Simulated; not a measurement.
# H2K2F8, RPBE: a self-consistent calculation at fixed positions

Program: an electronic-structure code (development build), plane waves with its own PAW datasets. The cell is a known structure type with other elements put in, at an estimated volume, with no exact symmetry. It was generated, and needn't be a real material.

## Input

Lengths are in Å, energies in eV and positions fractional. Keys for the starting density, mixing and convergence are left out.

```yaml
crystal:
  lattice:
    - [-0.1476939, 5.68242773, -0.07271183]
    - [5.76580311, -0.1476939, 0.02209197]
    - [2.78904191, 2.83323195, -5.24247461]
  atoms:
    - { symbol: H, position: [0.51547, 0.045998, 0.952443] }
    - { symbol: H, position: [0.993505, 0.546385, 0.004897] }
    - { symbol: K, position: [0.694079, 0.707245, 0.516196] }
    - { symbol: K, position: [0.244747, 0.249653, 0.491104] }
    - { symbol: F, position: [0.51319, 0.015565, 0.251021] }
    - { symbol: F, position: [0.052309, 0.209919, 0.242115] }
    - { symbol: F, position: [0.218232, 0.731257, 0.252979] }
    - { symbol: F, position: [0.705353, 0.539276, 0.291229] }
    - { symbol: F, position: [0.965106, 0.746559, 0.753854] }
    - { symbol: F, position: [0.447904, 0.95063, 0.799491] }
    - { symbol: F, position: [0.233108, 0.405293, 0.823507] }
    - { symbol: F, position: [0.805659, 0.269597, 0.771146] }
kpoints:
  mp_grid: { grid: [4, 4, 4], shift: [0.5, 0.0, 0.5] }
magnetization:
  spin_polarized: false
scf:
  occupations: { method: fermi_dirac }
  lower_state_search: "off"
hamiltonian:
  pseudopotentials: { kind: paw }
  xc: rpbe
basis:
  ecutwfc: 420
```

## Result

- Free energy: -9586.6475 eV per cell, -798.8873 eV per atom (its zero depends on the PAW datasets)
- Energy extrapolated to zero smearing: -9586.2917 eV per cell
- Valence electrons: 76
- k-points at the start of the run: 32
- Spin: not polarised

Electrons near each atom are the smooth valence density's integral over a sphere (radii in Å: H 0.66, K 1.40, F 0.96). The spheres may overlap, only waves up to 11 Å⁻¹ are summed, and the values aren't ionic charges.

| Atom | Electrons |
|---|---|
| H 1 | 0.35 |
| H 2 | 0.29 |
| K 3 | 8.05 |
| K 4 | 7.93 |
| F 5 | 6.45 |
| F 6 | 6.44 |
| F 7 | 6.42 |
| F 8 | 6.56 |
| F 9 | 6.48 |
| F 10 | 6.50 |
| F 11 | 6.45 |
| F 12 | 6.50 |

Long-wave Fourier components of the smooth valence density, as its integral over the cell times exp(-iG·r), in electrons:

| h k l | d, Å | Re | Im |
|---|---|---|---|
| 0 0 1 | 5.216 | -8.51 | -0.28 |
| 0 1 0 | 5.057 | -0.97 | -0.73 |
| 1 0 1 | 5.039 | -0.77 | -0.06 |
| 0 1 1 | 5.028 | 4.17 | -3.24 |
| 1 0 0 | 4.934 | 0.06 | -2.88 |
| 1 -1 0 | 4.151 | -2.05 | 0.27 |
| 1 1 1 | 3.943 | -4.85 | 2.03 |
| 1 -1 1 | 3.285 | -14.1 | 1.02 |
| 1 -1 -1 | 3.212 | -12.5 | 4.75 |
| 1 1 2 | 3.165 | -7.07 | -2.05 |
| 1 1 0 | 3.126 | -15.2 | -7.58 |
| 1 0 2 | 2.999 | -1.37 | -2.64 |
| 0 1 -1 | 2.986 | 1.06 | -1.02 |
| 0 1 2 | 2.968 | -0.68 | -3.63 |

This state isn't known to be the ground state.
